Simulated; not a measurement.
# Rb2O10Nb2C2, PBE: a self-consistent calculation at fixed positions

Program: an electronic-structure code (development build), plane waves with its own PAW datasets. The cell is a known structure type with other elements put in, then strained and with its atoms displaced. It was generated, and needn't be a real material.

## Input

Lengths are in Å, energies in eV and positions fractional. Keys for the starting density, mixing and convergence are left out.

```yaml
crystal:
  lattice:
    - [2.351332, 4.288745, 0.110756]
    - [-2.554406, 4.405989, -0.01002]
    - [0.246742, 0.118819, 10.07726]
  atoms:
    - { symbol: Rb, position: [0.998761, 0.006714, 0.998899] }
    - { symbol: Rb, position: [0.980523, 0.030692, 0.504698] }
    - { symbol: O, position: [0.324516, 0.330978, 0.449516] }
    - { symbol: O, position: [0.662482, 0.668164, 0.930542] }
    - { symbol: O, position: [0.364637, 0.332305, 0.080193] }
    - { symbol: O, position: [0.675312, 0.640275, 0.569852] }
    - { symbol: Nb, position: [0.317147, 0.352642, 0.254302] }
    - { symbol: Nb, position: [0.648171, 0.665017, 0.741766] }
    - { symbol: O, position: [0.815781, 0.819351, 0.255244] }
    - { symbol: O, position: [0.183006, 0.604509, 0.750766] }
    - { symbol: O, position: [0.405592, 0.790629, 0.249095] }
    - { symbol: O, position: [0.183425, 0.179604, 0.747043] }
    - { symbol: O, position: [0.802088, 0.388684, 0.249174] }
    - { symbol: O, position: [0.639894, 0.165348, 0.748731] }
    - { symbol: C, position: [0.67671, 0.665592, 0.255233] }
    - { symbol: C, position: [0.346135, 0.325035, 0.751363] }
kpoints:
  mp_grid: { grid: [4, 4, 2], shift: [0.0, 0.5, 0.5] }
magnetization:
  spin_polarized: false
scf:
  occupations: { method: fermi_dirac }
  lower_state_search: "off"
hamiltonian:
  pseudopotentials: { kind: paw }
  xc: pbe
basis:
  ecutwfc: 420
```

## Result

- Free energy: -21816.1815 eV per cell, -1363.5113 eV per atom (its zero depends on the PAW datasets)
- Energy extrapolated to zero smearing: -21816.1755 eV per cell
- Valence electrons: 112
- k-points at the start of the run: 16
- Spin: not polarised

Electrons near each atom are the smooth valence density's integral over a sphere (radii in Å: Rb 1.40, O 0.95, Nb 1.40, C 1.06). The spheres may overlap, only waves up to 11 Å⁻¹ are summed, and the values aren't ionic charges.

| Atom | Electrons |
|---|---|
| Rb 1 | 7.50 |
| Rb 2 | 7.52 |
| O 3 | 5.57 |
| O 4 | 5.61 |
| O 5 | 5.72 |
| O 6 | 5.76 |
| Nb 7 | 11.67 |
| Nb 8 | 11.84 |
| O 9 | 5.96 |
| O 10 | 6.04 |
| O 11 | 6.19 |
| O 12 | 5.87 |
| O 13 | 6.08 |
| O 14 | 6.01 |
| C 15 | 7.06 |
| C 16 | 6.32 |

Long-wave Fourier components of the smooth valence density, as its integral over the cell times exp(-iG·r), in electrons:

| h k l | d, Å | Re | Im |
|---|---|---|---|
| 0 0 1 | 10.066 | -1.72 | 0.60 |
| 0 0 2 | 5.033 | -29.8 | -1.82 |
| 0 1 0 | 4.356 | -11.7 | -1.08 |
| 1 1 0 | 4.343 | -8.37 | -0.92 |
| 1 0 0 | 4.181 | -10.5 | 1.80 |
| 0 1 -1 | 4.045 | 5.74 | -0.39 |
| 1 1 1 | 4.024 | 8.33 | 1.06 |
| 0 1 1 | 3.953 | -3.33 | 3.35 |
| 1 1 -1 | 3.951 | -5.45 | 0.27 |
| 1 0 1 | 3.938 | -5.95 | -0.08 |
| 1 0 -1 | 3.788 | 4.22 | -0.05 |
| 0 0 3 | 3.355 | 0.00 | 1.20 |
| 0 1 -2 | 3.347 | 13.9 | -3.38 |
| 1 1 2 | 3.330 | 12.4 | -1.20 |

This state isn't known to be the ground state.
